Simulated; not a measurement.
# TbO2, PBE +U: a self-consistent calculation at fixed positions

Program: an electronic-structure code (development build), plane waves with its own PAW datasets. The cell is a known structure type with other elements put in, at an estimated volume. It was generated, and needn't be a real material.

## Input

Lengths are in Å, energies in eV and positions fractional. Keys for the starting density, mixing and convergence are left out.

```yaml
crystal:
  lattice:
    - [0.0, 2.54366412, 2.54366412]
    - [2.54366412, 0.0, 2.54366412]
    - [2.54366412, 2.54366412, 0.0]
  atoms:
    - { symbol: Tb, position: [0.0, 0.0, 0.0], spin: 7.0 }
    - { symbol: O, position: [0.25, 0.25, 0.25] }
    - { symbol: O, position: [0.75, 0.75, 0.75] }
kpoints:
  mp_grid: { grid: [6, 6, 6], shift: [0.0, 0.0, 0.0] }
magnetization:
  spin_polarized: true
scf:
  occupations: { method: fermi_dirac, width: 0.0107 }
hamiltonian:
  pseudopotentials: { kind: paw }
  xc: pbe
  hubbard:
    projectors: all-electron-ortho-atomic
    sites: [{ species: Tb, l: f, u_eff: 3.57 }]
basis:
  ecutwfc: 420
```

## Result

- Free energy: -11081.2235 eV per cell, -3693.7412 eV per atom (its zero depends on the PAW datasets)
- Energy extrapolated to zero smearing: -11081.2235 eV per cell
- Valence electrons: 31
- k-points at the start of the run: 16
- Spin: collinear
- Total spin moment of the cell: about 7.0 μB

Electrons near each atom are the smooth valence density's integral over a sphere (radii in Å: Tb 1.40, O 0.95). The spheres may overlap, only waves up to 11 Å⁻¹ are summed, and the values aren't ionic charges. The spin moments are the program's own, from other spheres that don't overlap.

| Atom | Electrons | Spin moment, μB |
|---|---|---|
| Tb 1 | 17.13 | 6.41 |
| O 2 | 5.80 | 0.23 |
| O 3 | 5.80 | 0.23 |

Eigenvalues of the Hubbard occupation matrices (spin up; spin down):

- Tb 1 4f: 1.00 1.00 1.00 1.00 1.00 1.00 1.00; 0.03 0.03 0.03 0.09 0.09 0.09 0.26

Long-wave Fourier components of the smooth valence density, as its integral over the cell times exp(-iG·r), in electrons:

| h k l | d, Å | Re | Im |
|---|---|---|---|
| 0 0 1 | 2.937 | 11.2 | 0.00 |
| 0 1 0 | 2.937 | 11.2 | 0.00 |
| 1 0 0 | 2.937 | 11.2 | 0.00 |
| 1 1 1 | 2.937 | 11.2 | 0.00 |
| 0 1 1 | 2.544 | 1.79 | 0.00 |
| 1 0 1 | 2.544 | 1.79 | 0.00 |
| 1 1 0 | 2.544 | 1.79 | 0.00 |
| 0 1 -1 | 1.799 | 11.5 | 0.00 |
| 1 0 -1 | 1.799 | 11.5 | 0.00 |
| 1 1 2 | 1.799 | 11.5 | 0.00 |
| 1 2 1 | 1.799 | 11.5 | 0.00 |
| 1 -1 0 | 1.799 | 11.5 | 0.00 |
| 2 1 1 | 1.799 | 11.5 | 0.00 |
| 0 1 2 | 1.534 | 4.68 | 0.00 |

This state isn't known to be the ground state. An open f shell has many self-consistent states, and a run often ends in a higher one.
